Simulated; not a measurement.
# Ti2S6Ba2, LDA with spin-orbit coupling: a self-consistent calculation at fixed positions

Program: an electronic-structure code (development build), plane waves with its own PAW datasets. The cell is strained, with displaced atoms. It was generated, and needn't be a real material.

## Input

Lengths are in Å, energies in eV and positions fractional. Keys for the starting density, mixing and convergence are left out.

```yaml
crystal:
  lattice:
    - [6.685942, 0.011065, -0.061831]
    - [-3.333389, 5.59739, -0.213002]
    - [-0.053063, -0.241713, 5.987428]
  atoms:
    - { symbol: Ti, position: [0.001655, 0.987125, 0.979004] }
    - { symbol: Ti, position: [0.00333, 0.969996, 0.485406] }
    - { symbol: S, position: [0.172616, 0.322093, 0.2319] }
    - { symbol: S, position: [0.810659, 0.141575, 0.751418] }
    - { symbol: S, position: [0.656383, 0.822386, 0.279701] }
    - { symbol: S, position: [0.859455, 0.693919, 0.748437] }
    - { symbol: S, position: [0.132652, 0.82468, 0.250154] }
    - { symbol: S, position: [0.287689, 0.129063, 0.726548] }
    - { symbol: Ba, position: [0.342346, 0.672162, 0.749112] }
    - { symbol: Ba, position: [0.677839, 0.378421, 0.252664] }
kpoints:
  mp_grid: { grid: [3, 3, 3], shift: [0.5, 0.0, 0.5] }
magnetization:
  noncollinear: true
  spin_orbit: true
scf:
  occupations: { method: fermi_dirac }
hamiltonian:
  pseudopotentials: { kind: paw_fr }
  xc: lda
basis:
  ecutwfc: 420
```

## Result

- Free energy: -21701.3156 eV per cell, -2170.1316 eV per atom (its zero depends on the PAW datasets)
- Energy extrapolated to zero smearing: -21701.3048 eV per cell
- Valence electrons: 80
- k-points at the start of the run: 14
- Spin: spinor wavefunctions, with every site's spin moment under 0.01 μB

Electrons near each atom are the smooth valence density's integral over a sphere (radii in Å: Ti 1.40, S 1.32, Ba 1.40). The spheres may overlap, only waves up to 11 Å⁻¹ are summed, and the values aren't ionic charges.

| Atom | Electrons |
|---|---|
| Ti 1 | 11.62 |
| Ti 2 | 11.83 |
| S 3 | 5.34 |
| S 4 | 5.31 |
| S 5 | 5.36 |
| S 6 | 5.64 |
| S 7 | 5.58 |
| S 8 | 5.58 |
| Ba 9 | 7.32 |
| Ba 10 | 7.35 |

Long-wave Fourier components of the smooth valence density, as the integral over the cell of the density times exp(-iG·r), in electrons:

| h k l | d, Å | Re | Im |
|---|---|---|---|
| 0 0 1 | 5.971 | -1.32 | 0.43 |
| 1 0 0 | 5.743 | 20.0 | -0.11 |
| 1 -1 0 | 5.731 | 20.9 | -3.89 |
| 0 1 0 | 5.588 | 18.6 | 5.56 |
| 1 0 -1 | 4.265 | -2.56 | -0.92 |
| 0 1 -1 | 4.262 | 1.99 | -5.65 |
| 1 -1 1 | 4.193 | -4.21 | 0.08 |
| 1 -1 -1 | 4.079 | 3.42 | 2.71 |
| 1 0 1 | 4.023 | 3.85 | 0.12 |
| 0 1 1 | 3.920 | -3.19 | 2.05 |
| 2 -1 0 | 3.343 | 17.6 | -6.16 |
| 1 1 0 | 3.257 | 17.1 | 0.80 |
| 1 -2 0 | 3.251 | 16.1 | -3.05 |
| 0 0 2 | 2.985 | -8.40 | 2.97 |

This state isn't known to be the ground state.
